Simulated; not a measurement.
# K3Sb, r2SCAN with spin-orbit coupling: a self-consistent calculation at fixed positions

Program: an electronic-structure code (development build), plane waves with its own PAW datasets. The cell is strained, with displaced atoms. It was generated, and needn't be a real material.

## Input

Lengths are in Å, energies in eV and positions fractional. Keys for the starting density, mixing and convergence are left out.

```yaml
crystal:
  lattice:
    - [-0.007609, 4.252246, 4.245335]
    - [4.243576, 0.023923, 4.213803]
    - [4.250011, 4.227149, 0.017488]
  atoms:
    - { symbol: K, position: [0.503901, 0.510457, 0.489878] }
    - { symbol: K, position: [0.7439, 0.743071, 0.753202] }
    - { symbol: Sb, position: [0.992953, 0.005196, 0.007781] }
    - { symbol: K, position: [0.252451, 0.247735, 0.251681] }
kpoints:
  mp_grid: { grid: [4, 4, 4], shift: [0.5, 0.5, 0.5] }
magnetization:
  noncollinear: true
  spin_orbit: true
scf:
  occupations: { method: fermi_dirac, width: 0.0134 }
hamiltonian:
  pseudopotentials: { kind: paw_fr }
  xc: r2scan
basis:
  ecutwfc: 500
```

## Result

- Free energy: -11116.4232 eV per cell, -2779.1058 eV per atom (its zero depends on the PAW datasets)
- Energy extrapolated to zero smearing: -11116.4232 eV per cell
- Valence electrons: 42
- k-points at the start of the run: 32
- Spin: spinor wavefunctions, with every site's spin moment under 0.01 μB

Electrons near each atom are the smooth valence density's integral over a sphere (radii in Å: K 1.40, Sb 1.40). The spheres may overlap, only waves up to 11 Å⁻¹ are summed, and the values aren't ionic charges.

| Atom | Electrons |
|---|---|
| K 1 | 7.81 |
| K 2 | 7.85 |
| Sb 3 | 13.09 |
| K 4 | 7.85 |

Long-wave Fourier components of the smooth valence density, as its integral over the cell times exp(-iG·r), in electrons:

| h k l | d, Å | Re | Im |
|---|---|---|---|
| 1 0 0 | 4.913 | 5.14 | 0.71 |
| 1 1 1 | 4.901 | 6.00 | -0.27 |
| 0 0 1 | 4.874 | 5.55 | -1.04 |
| 0 1 0 | 4.864 | 5.29 | 0.04 |
| 0 1 1 | 4.251 | 4.92 | -1.11 |
| 1 0 1 | 4.228 | 4.93 | 0.24 |
| 1 1 0 | 4.221 | 4.92 | -0.95 |
| 2 1 1 | 3.004 | 23.9 | 0.17 |
| 1 0 -1 | 3.000 | 23.8 | 0.65 |
| 1 -1 0 | 2.998 | 23.8 | 0.71 |
| 1 1 2 | 2.997 | 23.8 | -0.47 |
| 1 2 1 | 2.990 | 23.7 | -0.54 |
| 0 1 -1 | 2.970 | 23.6 | -0.06 |
| 1 -1 -1 | 2.566 | 3.29 | 1.04 |

This state isn't known to be the ground state.
